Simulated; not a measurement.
# GdCd, PBE: a self-consistent calculation at fixed positions

Program: an electronic-structure code (development build), plane waves with its own PAW datasets. The cell is a known structure type with other elements put in, at an estimated volume. It was generated, and needn't be a real material.

## Input

Lengths are in Å, energies in eV and positions fractional. Keys for the starting density, mixing and convergence are left out.

```yaml
crystal:
  lattice:
    - [3.87853266, 0.0, 0.0]
    - [0.0, 3.87853266, 0.0]
    - [0.0, 0.0, 3.87853266]
  atoms:
    - { symbol: Gd, position: [0.0, 0.0, 0.0], spin: 7, spin_axis: [1.0, 0.0, 0.0] }
    - { symbol: Cd, position: [0.5, 0.5, 0.5] }
kpoints:
  mp_grid: { grid: [5, 5, 5], shift: [0.0, 0.0, 0.0] }
magnetization:
  noncollinear: true
  spin_orbit: false
  spin_spiral: { q: [0.0, 0.0, 0.0] }
scf:
  occupations: { method: fermi_dirac }
hamiltonian:
  pseudopotentials: { kind: paw }
  xc: pbe
basis:
  ecutwfc: 420
```

## Result

- Free energy: -17587.3838 eV per cell, -8793.6919 eV per atom (its zero depends on the PAW datasets)
- Energy extrapolated to zero smearing: -17587.3332 eV per cell
- Valence electrons: 38
- k-points at the start of the run: 10
- Spin: spinor wavefunctions

Electrons near each atom are the smooth valence density's integral over a sphere (radii in Å: Gd 1.40, Cd 1.40). The spheres may overlap, only waves up to 11 Å⁻¹ are summed, and the values aren't ionic charges. The spin moments are the program's own, under a smooth weight round each atom that overlaps its neighbours', so an atom can show some of a neighbour's spin and they needn't add up to the total. Each is in the spiral's frame at its atom.

| Atom | Electrons | Spin moment (x, y, z), μB |
|---|---|---|
| Gd 1 | 15.63 | 6.73, 0.00, 0.00 |
| Cd 2 | 18.75 | 0.03, 0.00, 0.00 |

Long-wave Fourier components of the smooth valence density, as its integral over the cell times exp(-iG·r), in electrons:

| h k l | d, Å | Re | Im |
|---|---|---|---|
| 0 0 1 | 3.878 | -3.08 | 0.00 |
| 0 1 0 | 3.878 | -3.08 | 0.00 |
| 1 0 0 | 3.878 | -3.08 | 0.00 |
| 0 1 1 | 2.743 | 22.1 | 0.00 |
| 0 1 -1 | 2.743 | 22.1 | 0.00 |
| 1 0 1 | 2.743 | 22.1 | 0.00 |
| 1 0 -1 | 2.743 | 22.1 | 0.00 |
| 1 1 0 | 2.743 | 22.1 | 0.00 |
| 1 -1 0 | 2.743 | 22.1 | 0.00 |
| 1 1 1 | 2.239 | -2.69 | 0.00 |
| 1 1 -1 | 2.239 | -2.69 | 0.00 |
| 1 -1 1 | 2.239 | -2.69 | 0.00 |
| 1 -1 -1 | 2.239 | -2.69 | 0.00 |
| 0 0 2 | 1.939 | 15.1 | 0.00 |

This state isn't known to be the ground state.
